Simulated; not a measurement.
# O2Pr2I2, HSE06: a self-consistent calculation at fixed positions

Program: an electronic-structure code (development build), plane waves with its own PAW datasets. The cell is a known structure type with other elements put in, at an estimated volume. It was generated, and needn't be a real material.

## Input

Lengths are in Å, energies in eV and positions fractional. Keys for the starting density, mixing and convergence are left out.

```yaml
crystal:
  lattice:
    - [4.168014, 0.0, 0.0]
    - [0.0, 4.168014, 0.0]
    - [0.0, 0.0, 9.458542]
  atoms:
    - { symbol: O, position: [0.0, 0.0, 0.0], spin: 0.0 }
    - { symbol: O, position: [0.5, 0.5, 0.0], spin: 0.0 }
    - { symbol: Pr, position: [0.0, 0.5, 0.1311], spin: 2.0 }
    - { symbol: Pr, position: [0.5, 0.0, 0.8689], spin: 2.0 }
    - { symbol: I, position: [0.0, 0.5, 0.6699], spin: 0.0 }
    - { symbol: I, position: [0.5, 0.0, 0.3301], spin: 0.0 }
kpoints:
  mp_grid: { grid: [4, 4, 2], shift: [0, 0, 0] }
magnetization:
  spin_polarized: true
scf:
  occupations: { method: fermi_dirac }
hamiltonian:
  pseudopotentials: { kind: paw }
  xc: hse06
basis:
  ecutwfc: 420
```

## Result

- Free energy: -30057.0142 eV per cell, -5009.5024 eV per atom (its zero depends on the PAW datasets)
- Energy extrapolated to zero smearing: -30057.0142 eV per cell
- Valence electrons: 72
- k-points at the start of the run: 12
- Spin: collinear
- Total spin moment of the cell: about 4.0 μB

Electrons near each atom are the smooth valence density's integral over a sphere (radii in Å: O 0.95, Pr 1.40, I 1.40). The spheres may overlap, only waves up to 11 Å⁻¹ are summed, and the values aren't ionic charges. The spin moments are the program's own, from other spheres that don't overlap.

| Atom | Electrons | Spin moment, μB |
|---|---|---|
| O 1 | 5.69 | -0.03 |
| O 2 | 5.69 | -0.03 |
| Pr 3 | 10.27 | 1.93 |
| Pr 4 | 10.27 | 1.93 |
| I 5 | 15.14 | -0.01 |
| I 6 | 15.14 | -0.01 |

Long-wave Fourier components of the smooth valence density, as its integral over the cell times exp(-iG·r), in electrons:

| h k l | d, Å | Re | Im |
|---|---|---|---|
| 0 0 1 | 9.459 | 12.2 | 0.00 |
| 0 0 2 | 4.729 | -4.70 | 0.00 |
| 0 1 1 | 3.814 | 0.00 | -10.6 |
| 0 1 -1 | 3.814 | 0.00 | 10.6 |
| 1 0 1 | 3.814 | 0.00 | 10.6 |
| 1 0 -1 | 3.814 | 0.00 | -10.6 |
| 0 0 3 | 3.153 | 21.1 | 0.00 |
| 0 1 2 | 3.127 | 0.00 | 29.5 |
| 0 1 -2 | 3.127 | 0.00 | -29.5 |
| 1 0 2 | 3.127 | 0.00 | -29.5 |
| 1 0 -2 | 3.127 | 0.00 | 29.5 |
| 1 1 0 | 2.947 | -21.7 | 0.00 |
| 1 -1 0 | 2.947 | -21.7 | 0.00 |
| 1 1 1 | 2.814 | 11.0 | 0.00 |

This state isn't known to be the ground state. A hybrid can settle in a wrong state on a partly filled d or f shell, so these values are doubtful.
